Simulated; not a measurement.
# LuPb2, PBE: a self-consistent calculation at fixed positions

Program: an electronic-structure code (development build), plane waves with its own PAW datasets. The cell matches entry 1522501 of the Crystallography Open Database, at 0.972 times its volume per atom.

## Input

Lengths are in Å, energies in eV and positions fractional. Keys for the starting density, mixing and convergence are left out.

```yaml
crystal:
  lattice:
    - [0.0, 3.671528, 0.0]
    - [3.671528, 0.0, 0.0]
    - [1.835764, 1.835764, -6.498805]
  atoms:
    - { symbol: Lu, position: [0.0, 0.0, 0.0] }
    - { symbol: Pb, position: [0.333, 0.333, 0.334] }
    - { symbol: Pb, position: [0.667, 0.667, 0.666] }
kpoints:
  mp_grid: { grid: [5, 5, 3], shift: [0.0, 0.0, 0.5] }
magnetization:
  spin_polarized: false
scf:
  occupations: { method: fermi_dirac }
  lower_state_search: "off"
hamiltonian:
  pseudopotentials: { kind: paw }
  xc: pbe
basis:
  ecutwfc: 420
```

## Result

- Free energy: -38545.5572 eV per cell, -12848.5191 eV per atom (its zero depends on the PAW datasets)
- Energy extrapolated to zero smearing: -38545.5184 eV per cell
- Valence electrons: 53
- k-points at the start of the run: 24
- Spin: not polarised

Electrons near each atom are the smooth valence density's integral over a sphere (radii in Å: Lu 1.40, Pb 1.40). The spheres may overlap, only waves up to 11 Å⁻¹ are summed, and the values aren't ionic charges.

| Atom | Electrons |
|---|---|
| Lu 1 | 22.75 |
| Pb 2 | 12.02 |
| Pb 3 | 12.02 |

Long-wave Fourier components of the smooth valence density, as its integral over the cell times exp(-iG·r), in electrons:

| h k l | d, Å | Re | Im |
|---|---|---|---|
| 0 0 1 | 6.499 | 10.5 | 0.00 |
| 0 1 0 | 3.533 | 9.92 | 0.00 |
| 0 1 1 | 3.533 | 9.92 | 0.00 |
| 1 0 0 | 3.533 | 9.92 | 0.00 |
| 1 0 1 | 3.533 | 9.92 | 0.00 |
| 0 0 2 | 3.249 | 9.97 | 0.00 |
| 0 1 2 | 2.801 | 30.3 | 0.00 |
| 0 1 -1 | 2.801 | 30.3 | 0.00 |
| 1 0 2 | 2.801 | 30.3 | 0.00 |
| 1 0 -1 | 2.801 | 30.3 | 0.00 |
| 1 1 1 | 2.596 | 28.2 | 0.00 |
| 1 -1 0 | 2.596 | 28.2 | 0.00 |
| 1 1 0 | 2.411 | 9.02 | 0.00 |
| 1 1 2 | 2.411 | 9.03 | 0.00 |

This state isn't known to be the ground state.
